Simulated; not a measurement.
# Li2Ta2Ge2Si10, r2SCAN: a self-consistent calculation at fixed positions

Program: an electronic-structure code (development build), plane waves with its own PAW datasets. The cell is a known structure type with other elements put in, at an estimated volume. It was generated, and needn't be a real material.

## Input

Lengths are in Å, energies in eV and positions fractional. Keys for the starting density, mixing and convergence are left out.

```yaml
crystal:
  lattice:
    - [4.266195, 4.571071, 0.0]
    - [4.266195, -4.571071, 0.0]
    - [4.159457, 0.0, -7.338375]
  atoms:
    - { symbol: Li, position: [0.3128, 0.6872, 0.25] }
    - { symbol: Li, position: [0.6872, 0.3128, 0.75] }
    - { symbol: Ta, position: [0.0, 0.0, 0.0] }
    - { symbol: Ta, position: [0.0, 0.0, 0.5] }
    - { symbol: Ge, position: [0.36046, 0.63954, 0.75] }
    - { symbol: Ge, position: [0.63954, 0.36046, 0.25] }
    - { symbol: Si, position: [0.0673, 0.9327, 0.25] }
    - { symbol: Si, position: [0.9327, 0.0673, 0.75] }
    - { symbol: Si, position: [0.6976, 0.7006, 0.1495] }
    - { symbol: Si, position: [0.2994, 0.3024, 0.3505] }
    - { symbol: Si, position: [0.3024, 0.2994, 0.8505] }
    - { symbol: Si, position: [0.7006, 0.6976, 0.6495] }
    - { symbol: Si, position: [0.2377, 0.7639, 0.94] }
    - { symbol: Si, position: [0.2361, 0.7623, 0.56] }
    - { symbol: Si, position: [0.7623, 0.2361, 0.06] }
    - { symbol: Si, position: [0.7639, 0.2377, 0.44] }
kpoints:
  mp_grid: { grid: [3, 3, 3], shift: [0.5, 0.5, 0.0] }
magnetization:
  spin_polarized: false
scf:
  occupations: { method: fermi_dirac }
  lower_state_search: "off"
hamiltonian:
  pseudopotentials: { kind: paw }
  xc: r2scan
basis:
  ecutwfc: 500
```

## Result

- Free energy: -35263.9461 eV per cell, -2203.9966 eV per atom (its zero depends on the PAW datasets)
- Energy extrapolated to zero smearing: -35263.8592 eV per cell
- Valence electrons: 100
- k-points at the start of the run: 10
- Spin: not polarised

Electrons near each atom are the smooth valence density's integral over a sphere (radii in Å: Li 1.40, Ta 1.40, Ge 1.40, Si 1.40). The spheres may overlap, only waves up to 11 Å⁻¹ are summed, and the values aren't ionic charges.

| Atom | Electrons |
|---|---|
| Li 1 | 3.27 |
| Li 2 | 3.27 |
| Ta 3 | 12.65 |
| Ta 4 | 12.65 |
| Ge 5 | 14.71 |
| Ge 6 | 14.71 |
| Si 7 | 3.86 |
| Si 8 | 3.86 |
| Si 9 | 3.94 |
| Si 10 | 3.94 |
| Si 11 | 3.94 |
| Si 12 | 3.94 |
| Si 13 | 3.88 |
| Si 14 | 3.88 |
| Si 15 | 3.88 |
| Si 16 | 3.88 |

Long-wave Fourier components of the smooth valence density, as its integral over the cell times exp(-iG·r), in electrons:

| h k l | d, Å | Re | Im |
|---|---|---|---|
| 0 1 0 | 5.763 | 6.25 | 0.00 |
| 1 0 0 | 5.763 | 6.25 | 0.00 |
| 0 1 1 | 5.719 | -16.2 | 0.00 |
| 1 0 1 | 5.719 | 16.2 | 0.00 |
| 1 -1 0 | 4.571 | 15.2 | 0.00 |
| 1 -1 1 | 3.880 | -20.8 | 0.00 |
| 1 -1 -1 | 3.880 | 20.8 | 0.00 |
| 0 1 -1 | 3.869 | 14.3 | 0.00 |
| 1 0 -1 | 3.869 | -14.3 | 0.00 |
| 0 1 2 | 3.830 | 37.3 | 0.00 |
| 1 0 2 | 3.830 | 37.3 | 0.00 |
| 1 1 0 | 3.712 | 47.5 | 0.00 |
| 0 0 2 | 3.669 | -9.64 | 0.00 |
| 1 1 2 | 3.665 | -9.84 | 0.00 |

This state isn't known to be the ground state.
